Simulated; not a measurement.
# Sm2Si2Ru2, HSE06: a self-consistent calculation at fixed positions

Program: an electronic-structure code (development build), plane waves with its own PAW datasets. The cell is a known structure type with other elements put in, at an estimated volume. It was generated, and needn't be a real material.

## Input

Lengths are in Å, energies in eV and positions fractional. Keys for the starting density, mixing and convergence are left out.

```yaml
crystal:
  lattice:
    - [4.256116, 0.0, 0.0]
    - [0.0, 4.256116, 0.0]
    - [0.0, 0.0, 6.902879]
  atoms:
    - { symbol: Sm, position: [0.25, 0.25, 0.679] }
    - { symbol: Sm, position: [0.75, 0.75, 0.321] }
    - { symbol: Si, position: [0.25, 0.25, 0.175] }
    - { symbol: Si, position: [0.75, 0.75, 0.825] }
    - { symbol: Ru, position: [0.75, 0.25, 0.0] }
    - { symbol: Ru, position: [0.25, 0.75, 0.0] }
kpoints:
  mp_grid: { grid: [3, 3, 2], shift: [0, 0, 0] }
magnetization:
  spin_polarized: false
scf:
  occupations: { method: cold, width: 0.0648 }
hamiltonian:
  pseudopotentials: { kind: paw }
  xc: hse06
basis:
  ecutwfc: 420
```

## Result

The hybrid ran on the mesh above. Its free energy and density were then corrected to a 4×4×3 mesh, by adding the change that a PBE run showed between the two meshes.

- Free energy: -29519.7098 eV per cell, -4919.9516 eV per atom (its zero depends on the PAW datasets)
- Valence electrons: 72
- Spin: not polarised

Electrons near each atom are the smooth valence density's integral over a sphere (radii in Å: Sm 1.40, Si 1.40, Ru 1.40). The spheres may overlap, only waves up to 11 Å⁻¹ are summed, and the values aren't ionic charges.

| Atom | Electrons |
|---|---|
| Sm 1 | 13.78 |
| Sm 2 | 13.78 |
| Si 3 | 3.69 |
| Si 4 | 3.69 |
| Ru 5 | 15.42 |
| Ru 6 | 15.41 |

Long-wave Fourier components of the smooth valence density, as its integral over the cell times exp(-iG·r), in electrons:

| h k l | d, Å | Re | Im |
|---|---|---|---|
| 0 0 1 | 6.903 | 20.0 | 0.00 |
| 0 1 1 | 3.623 | 15.5 | -0.01 |
| 0 1 -1 | 3.623 | -15.5 | -0.01 |
| 1 0 1 | 3.623 | 15.5 | 0.01 |
| 1 0 -1 | 3.623 | -15.5 | 0.01 |
| 0 0 2 | 3.451 | 7.32 | 0.00 |
| 1 1 0 | 3.010 | -0.32 | 0.00 |
| 1 -1 0 | 3.010 | 0.32 | 0.00 |
| 1 1 1 | 2.759 | 24.1 | 0.00 |
| 1 1 -1 | 2.759 | 24.1 | 0.00 |
| 1 -1 1 | 2.759 | -24.1 | 0.00 |
| 1 -1 -1 | 2.759 | -24.1 | 0.00 |
| 0 1 2 | 2.681 | -13.3 | -0.02 |
| 0 1 -2 | 2.681 | 13.3 | -0.02 |

This state isn't known to be the ground state.
